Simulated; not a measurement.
# Sb2Se2I2, PBE: a self-consistent calculation at fixed positions

Program: an electronic-structure code (development build), plane waves with its own PAW datasets. The cell is a known structure type with other elements put in, then strained and with its atoms displaced. It was generated, and needn't be a real material.

## Input

Lengths are in Å, energies in eV and positions fractional. Keys for the starting density, mixing and convergence are left out.

```yaml
crystal:
  lattice:
    - [7.397156, -0.000901, -0.020993]
    - [0.388166, 5.816609, 3.835492]
    - [-1.162041, -0.989152, 3.838146]
  atoms:
    - { symbol: Sb, position: [0.767914, 0.538329, 0.626185] }
    - { symbol: Sb, position: [0.231095, 0.484652, 0.362424] }
    - { symbol: Se, position: [0.059305, 0.273996, 0.851647] }
    - { symbol: Se, position: [0.909743, 0.757671, 0.037516] }
    - { symbol: I, position: [0.591843, 0.198526, 0.170346] }
    - { symbol: I, position: [0.329819, 0.846723, 0.773401] }
kpoints:
  mp_grid: { grid: [3, 3, 5], shift: [0.0, 0.5, 0.0] }
magnetization:
  spin_polarized: false
scf:
  occupations: { method: fermi_dirac }
  lower_state_search: "off"
hamiltonian:
  pseudopotentials: { kind: paw }
  xc: pbe
basis:
  ecutwfc: 420
```

## Result

- Free energy: -38934.3704 eV per cell, -6489.0617 eV per atom (its zero depends on the PAW datasets)
- Energy extrapolated to zero smearing: -38934.3690 eV per cell
- Valence electrons: 96
- k-points at the start of the run: 23
- Spin: not polarised

Electrons near each atom are the smooth valence density's integral over a sphere (radii in Å: Sb 1.40, Se 1.40, I 1.40). The spheres may overlap, only waves up to 11 Å⁻¹ are summed, and the values aren't ionic charges.

| Atom | Electrons |
|---|---|
| Sb 1 | 12.94 |
| Sb 2 | 12.81 |
| Se 3 | 14.96 |
| Se 4 | 14.92 |
| I 5 | 15.03 |
| I 6 | 15.03 |

Long-wave Fourier components of the smooth valence density, as its integral over the cell times exp(-iG·r), in electrons:

| h k l | d, Å | Re | Im |
|---|---|---|---|
| 1 0 0 | 7.012 | 9.04 | -2.47 |
| 0 1 0 | 6.591 | -13.7 | 0.10 |
| 1 1 0 | 5.210 | -10.7 | 1.51 |
| 1 -1 0 | 4.478 | -11.7 | -7.40 |
| 1 0 -1 | 3.844 | 3.45 | -5.06 |
| 0 1 1 | 3.835 | 6.44 | 2.10 |
| 1 -1 -1 | 3.755 | 3.66 | -3.91 |
| 0 0 1 | 3.746 | 12.9 | 7.81 |
| 2 0 0 | 3.506 | -6.83 | 1.71 |
| 2 1 0 | 3.309 | -20.9 | -9.94 |
| 0 2 0 | 3.295 | -17.3 | 5.61 |
| 1 2 0 | 3.172 | 10.4 | 0.00 |
| 2 0 -1 | 3.090 | 34.0 | 5.30 |
| 1 1 1 | 3.075 | 37.1 | 5.71 |

This state isn't known to be the ground state.
